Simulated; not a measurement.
# Ti4Ru6Ga6, a composed functional: a self-consistent calculation at fixed positions

Program: an electronic-structure code (development build), plane waves with its own PAW datasets. The cell is a known structure type with other elements put in, at an estimated volume. It was generated, and needn't be a real material.

## Input

Lengths are in Å, energies in eV and positions fractional. Keys for the starting density, mixing and convergence are left out.

```yaml
crystal:
  lattice:
    - [7.656719, 0.0, 0.0]
    - [-3.828359, 6.630917, 0.0]
    - [0.0, 0.0, 5.325241]
  atoms:
    - { symbol: Ti, position: [0.3333, 0.6667, 0.0] }
    - { symbol: Ti, position: [0.6666, 0.3333, 0.5] }
    - { symbol: Ti, position: [0.6667, 0.3333, 0.0] }
    - { symbol: Ti, position: [0.3334, 0.6667, 0.5] }
    - { symbol: Ru, position: [0.239, 0.0, 0.25] }
    - { symbol: Ru, position: [0.239, 0.239, 0.75] }
    - { symbol: Ru, position: [0.0, 0.239, 0.25] }
    - { symbol: Ru, position: [0.761, 0.0, 0.75] }
    - { symbol: Ru, position: [0.761, 0.761, 0.25] }
    - { symbol: Ru, position: [0.0, 0.761, 0.75] }
    - { symbol: Ga, position: [0.61, 0.0, 0.25] }
    - { symbol: Ga, position: [0.61, 0.61, 0.75] }
    - { symbol: Ga, position: [0.0, 0.61, 0.25] }
    - { symbol: Ga, position: [0.39, 0.0, 0.75] }
    - { symbol: Ga, position: [0.39, 0.39, 0.25] }
    - { symbol: Ga, position: [0.0, 0.39, 0.75] }
kpoints:
  mp_grid: { grid: [3, 3, 4], shift: [0.0, 0.0, 0.0] }
magnetization:
  spin_polarized: false
scf:
  occupations: { method: gaussian, width: 0.0986 }
  lower_state_search: "off"
hamiltonian:
  pseudopotentials: { kind: paw }
  xc: { exchange: { rpbe: 0.65, rpw86: 0.35 }, correlation: pbe }
basis:
  ecutwfc: 420
```

## Result

- Free energy: -68214.7049 eV per cell, -4263.4191 eV per atom (its zero depends on the PAW datasets)
- Energy extrapolated to zero smearing: -68214.6689 eV per cell
- Valence electrons: 222
- k-points at the start of the run: 14
- Spin: not polarised

Electrons near each atom are the smooth valence density's integral over a sphere (radii in Å: Ti 1.40, Ru 1.40, Ga 1.40). The spheres may overlap, only waves up to 11 Å⁻¹ are summed, and the values aren't ionic charges.

| Atom | Electrons |
|---|---|
| Ti 1 | 10.96 |
| Ti 2 | 10.96 |
| Ti 3 | 10.96 |
| Ti 4 | 10.96 |
| Ru 5 | 14.78 |
| Ru 6 | 14.78 |
| Ru 7 | 14.78 |
| Ru 8 | 14.78 |
| Ru 9 | 14.78 |
| Ru 10 | 14.78 |
| Ga 11 | 12.26 |
| Ga 12 | 12.26 |
| Ga 13 | 12.26 |
| Ga 14 | 12.26 |
| Ga 15 | 12.26 |
| Ga 16 | 12.26 |

Long-wave Fourier components of the smooth valence density, as its integral over the cell times exp(-iG·r), in electrons:

| h k l | d, Å | Re | Im |
|---|---|---|---|
| 0 1 0 | 6.631 | -1.52 | 0.00 |
| 1 0 0 | 6.631 | -1.53 | 0.00 |
| 1 -1 0 | 6.631 | -1.53 | 0.00 |
| 1 -2 0 | 3.828 | -12.8 | 0.00 |
| 1 1 0 | 3.828 | -12.8 | 0.00 |
| 2 -1 0 | 3.828 | -12.8 | 0.00 |
| 0 2 0 | 3.316 | -10.0 | 0.00 |
| 2 0 0 | 3.316 | -10.0 | 0.00 |
| 2 -2 0 | 3.316 | -10.0 | 0.00 |
| 1 1 1 | 3.108 | 4.78 | 0.00 |
| 1 1 -1 | 3.108 | -4.78 | 0.00 |
| 1 -2 1 | 3.108 | 4.78 | 0.00 |
| 1 -2 -1 | 3.108 | -4.78 | 0.00 |
| 2 -1 1 | 3.108 | -4.78 | 0.00 |

This state isn't known to be the ground state.
